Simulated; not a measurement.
# Li2Nd2S4, PBE +U: a self-consistent calculation at fixed positions

Program: an electronic-structure code (development build), plane waves with its own PAW datasets. The cell is a known structure type with other elements put in, at an estimated volume. It was generated, and needn't be a real material.

## Input

Lengths are in Å, energies in eV and positions fractional. Keys for the starting density, mixing and convergence are left out.

```yaml
crystal:
  lattice:
    - [0.0, 6.72868159, 0.0]
    - [3.88480915, 0.0, 0.0]
    - [-1.94240458, 1.12144392, 6.41306031]
  atoms:
    - { symbol: Li, position: [0.0, 0.0, 0.0] }
    - { symbol: Li, position: [0.5, 0.5, 0.0] }
    - { symbol: Nd, position: [0.25, 0.25, 0.5] }
    - { symbol: Nd, position: [0.75, 0.75, 0.5] }
    - { symbol: S, position: [0.37834, 0.86498, 0.72996] }
    - { symbol: S, position: [0.87834, 0.36498, 0.72996] }
    - { symbol: S, position: [0.12166, 0.63502, 0.27004] }
    - { symbol: S, position: [0.62166, 0.13502, 0.27004] }
kpoints:
  mp_grid: { grid: [3, 5, 3], shift: [0.0, 0.0, 0.0] }
magnetization:
  spin_polarized: true
scf:
  occupations: { method: fermi_dirac }
hamiltonian:
  pseudopotentials: { kind: paw }
  xc: pbe
  hubbard:
    projectors: all-electron-ortho-atomic
    sites: [{ species: Nd, l: f, u_eff: 2.47 }]
basis:
  ecutwfc: 420
```

## Result

- Free energy: -18692.3254 eV per cell, -2336.5407 eV per atom (its zero depends on the PAW datasets)
- Energy extrapolated to zero smearing: -18692.3254 eV per cell
- Valence electrons: 58
- k-points at the start of the run: 23
- Spin: collinear
- Total spin moment of the cell: about 6.0 μB

Electrons near each atom are the smooth valence density's integral over a sphere (radii in Å: Li 1.40, Nd 1.40, S 1.32). The spheres may overlap, only waves up to 11 Å⁻¹ are summed, and the values aren't ionic charges. The spin moments are the program's own, from other spheres that don't overlap.

| Atom | Electrons | Spin moment, μB |
|---|---|---|
| Li 1 | 2.41 | 0.00 |
| Li 2 | 2.41 | 0.00 |
| Nd 3 | 11.66 | 2.96 |
| Nd 4 | 11.66 | 2.96 |
| S 5 | 5.47 | -0.03 |
| S 6 | 5.47 | -0.03 |
| S 7 | 5.47 | -0.03 |
| S 8 | 5.47 | -0.03 |

Long-wave Fourier components of the smooth valence density, as its integral over the cell times exp(-iG·r), in electrons:

| h k l | d, Å | Re | Im |
|---|---|---|---|
| 0 0 1 | 6.413 | -20.5 | 0.00 |
| 1 1 0 | 3.314 | -10.3 | 0.00 |
| 1 -1 1 | 3.314 | -10.3 | 0.00 |
| 2 0 0 | 3.314 | -10.3 | 0.00 |
| 0 0 2 | 3.207 | 6.36 | 0.00 |
| 1 1 -1 | 3.176 | 5.93 | 0.00 |
| 1 -1 0 | 3.176 | 5.93 | 0.00 |
| 2 0 1 | 3.176 | 5.93 | 0.00 |
| 1 1 1 | 2.757 | 24.2 | 0.00 |
| 1 -1 2 | 2.757 | 24.2 | 0.00 |
| 2 0 -1 | 2.757 | 24.2 | 0.00 |
| 1 1 -2 | 2.533 | -5.25 | 0.00 |
| 1 -1 -1 | 2.533 | -5.25 | 0.00 |
| 2 0 2 | 2.533 | -5.25 | 0.00 |

This state isn't known to be the ground state. An open f shell has many self-consistent states, and a run often ends in a higher one.
